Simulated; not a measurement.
# H2As2Ga2Ca2Si4Ba2, r2SCAN: a self-consistent calculation at fixed positions

Program: an electronic-structure code (development build), plane waves with its own PAW datasets. The cell is a stack of two films. It was generated, and needn't be a real material.

## Input

Lengths are in Å, energies in eV and positions fractional. Keys for the starting density, mixing and convergence are left out.

```yaml
crystal:
  lattice:
    - [5.030863, 0.069243, -0.01398]
    - [-0.062026, -4.486371, 0.009125]
    - [-0.045644, -0.03326, 16.466002]
  atoms:
    - { symbol: H, position: [0.366434, 0.412058, 0.114168] }
    - { symbol: H, position: [0.368497, 0.909086, 0.34614] }
    - { symbol: As, position: [0.844224, 0.900106, 0.039336] }
    - { symbol: As, position: [0.866161, 0.414173, 0.27494] }
    - { symbol: Ga, position: [0.0447, 0.404614, 0.11315] }
    - { symbol: Ga, position: [0.021033, 0.911316, 0.34822] }
    - { symbol: Ca, position: [0.414117, 0.908981, 0.191122] }
    - { symbol: Ca, position: [0.389109, 0.423522, 0.430707] }
    - { symbol: Si, position: [0.563808, 0.517483, 0.610067] }
    - { symbol: Si, position: [0.592618, 0.020121, 0.849383] }
    - { symbol: Si, position: [0.588302, 0.025121, 0.530103] }
    - { symbol: Si, position: [0.57241, 0.512834, 0.772869] }
    - { symbol: Ba, position: [0.068666, 0.034197, 0.686316] }
    - { symbol: Ba, position: [0.069218, 0.517472, 0.929817] }
kpoints:
  mp_grid: { grid: [4, 4, 2], shift: [0.0, 0.5, 0.5] }
magnetization:
  spin_polarized: false
scf:
  occupations: { method: cold, width: 0.0105 }
  lower_state_search: "off"
hamiltonian:
  pseudopotentials: { kind: paw }
  xc: r2scan
basis:
  ecutwfc: 500
```

## Result

- Free energy: -35472.7497 eV per cell, -2533.7678 eV per atom (its zero depends on the PAW datasets)
- Energy extrapolated to zero smearing: -35472.7496 eV per cell
- Valence electrons: 114
- k-points at the start of the run: 16
- Spin: not polarised

Electrons near each atom are the smooth valence density's integral over a sphere (radii in Å: H 0.66, As 1.40, Ga 1.40, Ca 1.40, Si 1.40, Ba 1.40). The spheres may overlap, only waves up to 11 Å⁻¹ are summed, and the values aren't ionic charges.

| Atom | Electrons |
|---|---|
| H 1 | 0.67 |
| H 2 | 0.65 |
| As 3 | 14.00 |
| As 4 | 13.94 |
| Ga 5 | 12.03 |
| Ga 6 | 11.94 |
| Ca 7 | 8.28 |
| Ca 8 | 8.40 |
| Si 9 | 3.07 |
| Si 10 | 3.03 |
| Si 11 | 3.08 |
| Si 12 | 3.08 |
| Ba 13 | 7.34 |
| Ba 14 | 7.43 |

Long-wave Fourier components of the smooth valence density, as its integral over the cell times exp(-iG·r), in electrons:

| h k l | d, Å | Re | Im |
|---|---|---|---|
| 0 0 1 | 16.466 | 10.2 | -28.6 |
| 0 0 2 | 8.233 | -5.25 | -2.04 |
| 0 0 3 | 5.489 | 15.0 | -8.77 |
| 1 0 0 | 5.029 | 26.7 | 5.04 |
| 1 0 -1 | 4.817 | 12.5 | 22.4 |
| 1 0 1 | 4.803 | 17.9 | -6.95 |
| 0 1 0 | 4.485 | -0.55 | 0.32 |
| 0 1 1 | 4.332 | -1.08 | 9.54 |
| 0 1 -1 | 4.323 | 0.21 | 0.42 |
| 1 0 -2 | 4.302 | -3.98 | 0.46 |
| 1 0 2 | 4.282 | -1.07 | -0.02 |
| 0 0 4 | 4.116 | -5.41 | -7.70 |
| 0 1 2 | 3.945 | -0.98 | 2.35 |
| 0 1 -2 | 3.932 | 4.45 | 7.83 |

This state isn't known to be the ground state.
